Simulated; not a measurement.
# BrTl, PBE: a self-consistent calculation at fixed positions

Program: an electronic-structure code (development build), plane waves with its own PAW datasets. The cell is a known structure type with other elements put in, then strained and with its atoms displaced. It was generated, and needn't be a real material.

## Input

Lengths are in Å, energies in eV and positions fractional. Keys for the starting density, mixing and convergence are left out.

```yaml
crystal:
  lattice:
    - [3.777964, -0.000775, -0.006672]
    - [-0.000775, 3.785646, 7.0e-06]
    - [-0.006672, 7.0e-06, 3.786756]
  atoms:
    - { symbol: Br, position: [0.982267, 0.987842, 0.029738] }
    - { symbol: Tl, position: [0.516448, 0.536741, 0.582121] }
kpoints:
  mp_grid: { grid: [5, 5, 5], shift: [0.5, 0.0, 0.0] }
magnetization:
  spin_polarized: false
scf:
  occupations: { method: methfessel_paxton, width: 0.1 }
  lower_state_search: "off"
hamiltonian:
  pseudopotentials: { kind: paw }
  xc: pbe
basis:
  ecutwfc: 420
```

## Result

- Free energy: -14228.7283 eV per cell, -7114.3642 eV per atom (its zero depends on the PAW datasets)
- Energy extrapolated to zero smearing: -14228.7283 eV per cell
- Valence electrons: 20
- k-points at the start of the run: 63
- Spin: not polarised

Electrons near each atom are the smooth valence density's integral over a sphere (radii in Å: Br 1.40, Tl 1.40). The spheres may overlap, only waves up to 11 Å⁻¹ are summed, and the values aren't ionic charges.

| Atom | Electrons |
|---|---|
| Br 1 | 6.10 |
| Tl 2 | 11.19 |

Long-wave Fourier components of the smooth valence density, as its integral over the cell times exp(-iG·r), in electrons:

| h k l | d, Å | Re | Im |
|---|---|---|---|
| 0 0 1 | 3.787 | -3.40 | 3.42 |
| 0 1 0 | 3.786 | -4.22 | 2.24 |
| 1 0 0 | 3.778 | -4.40 | 1.32 |
| 1 0 -1 | 2.679 | 7.73 | 3.10 |
| 0 1 1 | 2.677 | 6.71 | -4.35 |
| 0 1 -1 | 2.677 | 8.01 | 2.30 |
| 1 -1 0 | 2.675 | 8.27 | 0.85 |
| 1 1 0 | 2.674 | 7.94 | -1.54 |
| 1 0 1 | 2.670 | 7.17 | -3.65 |
| 1 -1 -1 | 2.187 | -2.51 | -2.46 |
| 1 1 -1 | 2.187 | -3.39 | -0.40 |
| 1 -1 1 | 2.182 | -3.06 | 1.54 |
| 1 1 1 | 2.182 | -1.85 | 3.38 |
| 0 0 2 | 1.893 | 2.24 | -3.11 |

This state isn't known to be the ground state.
